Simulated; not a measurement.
# Cr3Cl8, PBE: a self-consistent calculation at fixed positions

Program: an electronic-structure code (development build), plane waves with its own PAW datasets. The cell is a crystal's, with a point defect. It was generated, and needn't be a real material.

## Input

Lengths are in Å, energies in eV and positions fractional. Keys for the starting density, mixing and convergence are left out.

```yaml
crystal:
  lattice:
    - [6.534219, 0.093746, 0.147342]
    - [0.084345, 5.994122, 0.049923]
    - [0.154886, 0.058328, 7.021748]
  atoms:
    - { symbol: Cr, position: [0.023008, 0.017976, 0.025873], spin: 3.0 }
    - { symbol: Cr, position: [0.985508, 0.014825, 0.502166], spin: 3.0 }
    - { symbol: Cr, position: [0.477968, 0.499729, 0.266849], spin: 3.0 }
    - { symbol: Cl, position: [0.359603, 0.263467, 0.011094], spin: 0.0 }
    - { symbol: Cl, position: [0.351801, 0.255501, 0.502608], spin: 0.0 }
    - { symbol: Cl, position: [0.649763, 0.743318, 0.021689], spin: 0.0 }
    - { symbol: Cl, position: [0.625615, 0.755138, 0.526799], spin: 0.0 }
    - { symbol: Cl, position: [0.874893, 0.256397, 0.253632], spin: 0.0 }
    - { symbol: Cl, position: [0.860817, 0.256835, 0.732979], spin: 0.0 }
    - { symbol: Cl, position: [0.115442, 0.79356, 0.273674], spin: 0.0 }
    - { symbol: Cl, position: [0.113009, 0.760702, 0.728769], spin: 0.0 }
kpoints:
  mp_grid: { grid: [3, 3, 3], shift: [0.0, 0.5, 0.5] }
magnetization:
  spin_polarized: true
scf:
  occupations: { method: fermi_dirac }
hamiltonian:
  pseudopotentials: { kind: paw }
  xc: pbe
basis:
  ecutwfc: 420
```

## Result

- Free energy: -18778.2179 eV per cell, -1707.1107 eV per atom (its zero depends on the PAW datasets)
- Energy extrapolated to zero smearing: -18778.1437 eV per cell
- Valence electrons: 98
- k-points at the start of the run: 14
- Spin: collinear
- Total spin moment of the cell: about 10.0 μB

Electrons near each atom are the smooth valence density's integral over a sphere (radii in Å: Cr 1.40, Cl 1.28). The spheres may overlap, only waves up to 11 Å⁻¹ are summed, and the values aren't ionic charges. The spin moments are the program's own, from other spheres that don't overlap.

| Atom | Electrons | Spin moment, μB |
|---|---|---|
| Cr 1 | 12.89 | 3.02 |
| Cr 2 | 13.20 | 2.74 |
| Cr 3 | 12.82 | 3.10 |
| Cl 4 | 6.14 | -0.06 |
| Cl 5 | 6.17 | -0.06 |
| Cl 6 | 6.13 | -0.08 |
| Cl 7 | 6.10 | -0.11 |
| Cl 8 | 6.25 | -0.01 |
| Cl 9 | 6.18 | -0.02 |
| Cl 10 | 6.32 | 0.00 |
| Cl 11 | 6.17 | -0.03 |

Long-wave Fourier components of the smooth valence density, as its integral over the cell times exp(-iG·r), in electrons:

| h k l | d, Å | Re | Im |
|---|---|---|---|
| 0 0 1 | 7.016 | -4.04 | -14.4 |
| 1 0 0 | 6.527 | 14.2 | -1.69 |
| 0 1 0 | 5.992 | 12.8 | -2.70 |
| 1 0 1 | 4.888 | -2.74 | 8.08 |
| 1 0 -1 | 4.677 | 2.22 | -10.6 |
| 0 1 1 | 4.592 | -0.79 | 7.59 |
| 0 1 -1 | 4.521 | 1.02 | -9.34 |
| 1 1 0 | 4.477 | 32.6 | -2.05 |
| 1 -1 0 | 4.354 | 36.2 | 1.90 |
| 1 1 1 | 3.848 | -2.73 | -14.6 |
| 1 -1 1 | 3.730 | 1.56 | -15.5 |
| 1 1 -1 | 3.704 | -3.19 | 9.22 |
| 1 -1 -1 | 3.670 | -0.20 | 10.6 |
| 0 0 2 | 3.508 | 9.69 | -5.31 |

This state isn't known to be the ground state.
